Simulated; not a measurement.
# Hg2Ti2Pd2Se6, r2SCAN: a self-consistent calculation at fixed positions

Program: an electronic-structure code (development build), plane waves with its own PAW datasets. The cell is a known structure type with other elements put in, then strained and with its atoms displaced. It was generated, and needn't be a real material.

## Input

Lengths are in Å, energies in eV and positions fractional. Keys for the starting density, mixing and convergence are left out.

```yaml
crystal:
  lattice:
    - [3.859913, -0.001758, -0.01111]
    - [1.933167, -7.228176, 0.046963]
    - [0.028797, 0.074551, -10.260074]
  atoms:
    - { symbol: Hg, position: [0.47752, 0.092321, 0.752405] }
    - { symbol: Hg, position: [0.552627, 0.899011, 0.262816] }
    - { symbol: Ti, position: [0.999354, 0.991433, 0.999354] }
    - { symbol: Ti, position: [0.981802, 0.994484, 0.49793] }
    - { symbol: Pd, position: [0.74962, 0.498923, 0.746618] }
    - { symbol: Pd, position: [0.240058, 0.51237, 0.255626] }
    - { symbol: Se, position: [0.385366, 0.252025, 0.9546] }
    - { symbol: Se, position: [0.615309, 0.763679, 0.458602] }
    - { symbol: Se, position: [0.588278, 0.752607, 0.055008] }
    - { symbol: Se, position: [0.358492, 0.253454, 0.551414] }
    - { symbol: Se, position: [0.064421, 0.872567, 0.751924] }
    - { symbol: Se, position: [0.937998, 0.130695, 0.25402] }
kpoints:
  mp_grid: { grid: [5, 3, 2], shift: [0.5, 0.0, 0.0] }
magnetization:
  spin_polarized: false
scf:
  occupations: { method: gaussian, width: 0.0208 }
  lower_state_search: "off"
hamiltonian:
  pseudopotentials: { kind: paw }
  xc: r2scan
basis:
  ecutwfc: 500
```

## Result

- Free energy: -79505.1047 eV per cell, -6625.4254 eV per atom (its zero depends on the PAW datasets)
- Energy extrapolated to zero smearing: -79505.1047 eV per cell
- Valence electrons: 196
- k-points at the start of the run: 16
- Spin: not polarised

Electrons near each atom are the smooth valence density's integral over a sphere (radii in Å: Hg 1.40, Ti 1.40, Pd 1.40, Se 1.40). The spheres may overlap, only waves up to 11 Å⁻¹ are summed, and the values aren't ionic charges.

| Atom | Electrons |
|---|---|
| Hg 1 | 19.03 |
| Hg 2 | 19.08 |
| Ti 3 | 10.62 |
| Ti 4 | 10.69 |
| Pd 5 | 16.91 |
| Pd 6 | 16.91 |
| Se 7 | 15.11 |
| Se 8 | 15.33 |
| Se 9 | 15.16 |
| Se 10 | 15.10 |
| Se 11 | 15.21 |
| Se 12 | 15.14 |

Long-wave Fourier components of the smooth valence density, as its integral over the cell times exp(-iG·r), in electrons:

| h k l | d, Å | Re | Im |
|---|---|---|---|
| 0 0 1 | 10.259 | -2.64 | 0.02 |
| 0 1 0 | 7.227 | 39.4 | 2.62 |
| 0 1 -1 | 5.949 | -18.5 | -1.00 |
| 0 1 1 | 5.868 | 16.5 | -0.80 |
| 0 0 2 | 5.130 | -26.7 | 2.18 |
| 0 1 -2 | 4.212 | 4.10 | -4.18 |
| 0 1 2 | 4.154 | 4.06 | 2.73 |
| 1 1 0 | 3.730 | -20.5 | 1.62 |
| 1 0 0 | 3.728 | -24.6 | 0.49 |
| 0 2 0 | 3.613 | 3.18 | 3.42 |
| 1 0 1 | 3.514 | -2.69 | -2.61 |
| 1 1 1 | 3.507 | 0.17 | -0.45 |
| 1 1 -1 | 3.504 | 8.36 | -0.42 |
| 1 0 -1 | 3.494 | -0.63 | -0.97 |

This state isn't known to be the ground state.
